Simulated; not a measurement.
# Al4Li, PBEsol: a self-consistent calculation at fixed positions

Program: an electronic-structure code (development build), plane waves with its own PAW datasets. The cell is a known structure type with other elements put in, at an estimated volume. It was generated, and needn't be a real material.

## Input

Lengths are in Å, energies in eV and positions fractional. Keys for the starting density, mixing and convergence are left out.

```yaml
crystal:
  lattice:
    - [0.0, 4.104968, 0.0]
    - [4.104968, 0.0, 0.0]
    - [2.052484, 2.052484, -5.120861]
  atoms:
    - { symbol: Al, position: [0.75, 0.25, 0.5] }
    - { symbol: Al, position: [0.25, 0.75, 0.5] }
    - { symbol: Al, position: [0.39572, 0.39572, 0.20856] }
    - { symbol: Al, position: [0.60428, 0.60428, 0.79144] }
    - { symbol: Li, position: [0.0, 0.0, 0.0] }
kpoints:
  mp_grid: { grid: [5, 5, 4], shift: [0.0, 0.0, 0.0] }
magnetization:
  spin_polarized: false
scf:
  occupations: { method: fermi_dirac }
  lower_state_search: "off"
hamiltonian:
  pseudopotentials: { kind: paw }
  xc: pbesol
basis:
  ecutwfc: 420
```

## Result

- Free energy: -2299.7365 eV per cell, -459.9473 eV per atom (its zero depends on the PAW datasets)
- Energy extrapolated to zero smearing: -2299.7173 eV per cell
- Valence electrons: 15
- k-points at the start of the run: 33
- Spin: not polarised

Electrons near each atom are the smooth valence density's integral over a sphere (radii in Å: Al 1.40, Li 1.40). The spheres may overlap, only waves up to 11 Å⁻¹ are summed, and the values aren't ionic charges.

| Atom | Electrons |
|---|---|
| Al 1 | 2.27 |
| Al 2 | 2.27 |
| Al 3 | 2.52 |
| Al 4 | 2.52 |
| Li 5 | 2.51 |

Long-wave Fourier components of the smooth valence density, as its integral over the cell times exp(-iG·r), in electrons:

| h k l | d, Å | Re | Im |
|---|---|---|---|
| 0 0 1 | 5.121 | -0.19 | 0.00 |
| 0 1 0 | 3.810 | 0.25 | 0.00 |
| 0 1 1 | 3.810 | 0.25 | 0.00 |
| 1 0 0 | 3.810 | 0.25 | 0.00 |
| 1 0 1 | 3.810 | 0.25 | 0.00 |
| 1 1 1 | 2.903 | 1.84 | 0.00 |
| 1 -1 0 | 2.903 | 1.83 | 0.00 |
| 0 1 2 | 2.625 | 1.88 | 0.00 |
| 0 1 -1 | 2.625 | 1.88 | 0.00 |
| 1 0 2 | 2.625 | 1.88 | 0.00 |
| 1 0 -1 | 2.625 | 1.88 | 0.00 |
| 0 0 2 | 2.560 | 1.79 | 0.00 |
| 1 1 0 | 2.525 | 2.04 | 0.00 |
| 1 -1 1 | 2.525 | 2.04 | 0.00 |

This state isn't known to be the ground state.
